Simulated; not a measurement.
# Cu2Ce2Sn2, PBEsol +U: a self-consistent calculation at fixed positions

Program: an electronic-structure code (development build), plane waves with its own PAW datasets. The cell is disordered. It was generated, and needn't be a real material.

## Input

Lengths are in Å, energies in eV and positions fractional. Keys for the starting density, mixing and convergence are left out.

```yaml
crystal:
  lattice:
    - [4.971493, -0.211719, -0.126657]
    - [0.206571, 5.142797, 0.614006]
    - [-0.619199, 0.024589, 5.767064]
  atoms:
    - { symbol: Cu, position: [0.685734, 0.052663, 0.433006], spin: 1.0 }
    - { symbol: Cu, position: [0.257551, 0.286788, 0.139197], spin: 1.0 }
    - { symbol: Ce, position: [0.05096, 0.646416, 0.725444], spin: 1.0 }
    - { symbol: Ce, position: [0.720416, 0.112883, 0.932403], spin: 1.0 }
    - { symbol: Sn, position: [0.226447, 0.165647, 0.568821] }
    - { symbol: Sn, position: [0.510713, 0.577017, 0.43297] }
kpoints:
  mp_grid: { grid: [4, 4, 3], shift: [0.0, 0.0, 0.0] }
magnetization:
  spin_polarized: true
scf:
  occupations: { method: gaussian, width: 0.0295 }
hamiltonian:
  pseudopotentials: { kind: paw }
  xc: pbesol
  hubbard:
    projectors: atomic
    sites:
      - { species: Ce, l: f, u_eff: 5.74 }
      - { species: Cu, l: d, u_eff: 2.8 }
basis:
  ecutwfc: 420
```

## Result

- Free energy: -38042.7151 eV per cell, -6340.4525 eV per atom (its zero depends on the PAW datasets)
- Energy extrapolated to zero smearing: -38042.7142 eV per cell
- Valence electrons: 90
- k-points at the start of the run: 26
- Spin: collinear
- Total spin moment of the cell: about 2.4 μB

Electrons near each atom are the smooth valence density's integral over a sphere (radii in Å: Cu 1.40, Ce 1.40, Sn 1.40). The spheres may overlap, only waves up to 11 Å⁻¹ are summed, and the values aren't ionic charges. The spin moments are the program's own, from other spheres that don't overlap.

| Atom | Electrons | Spin moment, μB |
|---|---|---|
| Cu 1 | 18.67 | 0.01 |
| Cu 2 | 18.60 | 0.00 |
| Ce 3 | 9.53 | 1.01 |
| Ce 4 | 9.35 | 1.03 |
| Sn 5 | 12.60 | 0.00 |
| Sn 6 | 12.44 | 0.00 |

Long-wave Fourier components of the smooth valence density, as its integral over the cell times exp(-iG·r), in electrons:

| h k l | d, Å | Re | Im |
|---|---|---|---|
| 0 0 1 | 5.709 | -19.5 | -7.98 |
| 0 1 0 | 5.147 | 9.24 | -25.7 |
| 1 0 0 | 4.934 | -10.8 | -6.30 |
| 0 1 1 | 4.069 | -19.9 | -6.28 |
| 1 0 -1 | 4.004 | 13.4 | -23.0 |
| 0 1 -1 | 3.616 | 3.72 | -6.59 |
| 1 1 0 | 3.580 | -14.5 | 19.8 |
| 1 -1 0 | 3.543 | 12.6 | 15.1 |
| 1 0 1 | 3.510 | 7.90 | 2.43 |
| 1 -1 -1 | 3.281 | -10.0 | 7.76 |
| 1 1 -1 | 3.052 | -9.75 | -4.31 |
| 1 1 1 | 3.014 | -2.82 | 5.87 |
| 0 0 2 | 2.855 | 15.8 | -1.83 |
| 1 -1 1 | 2.798 | 12.2 | -16.6 |

This state isn't known to be the ground state. An open f shell has many self-consistent states, and a run often ends in a higher one.
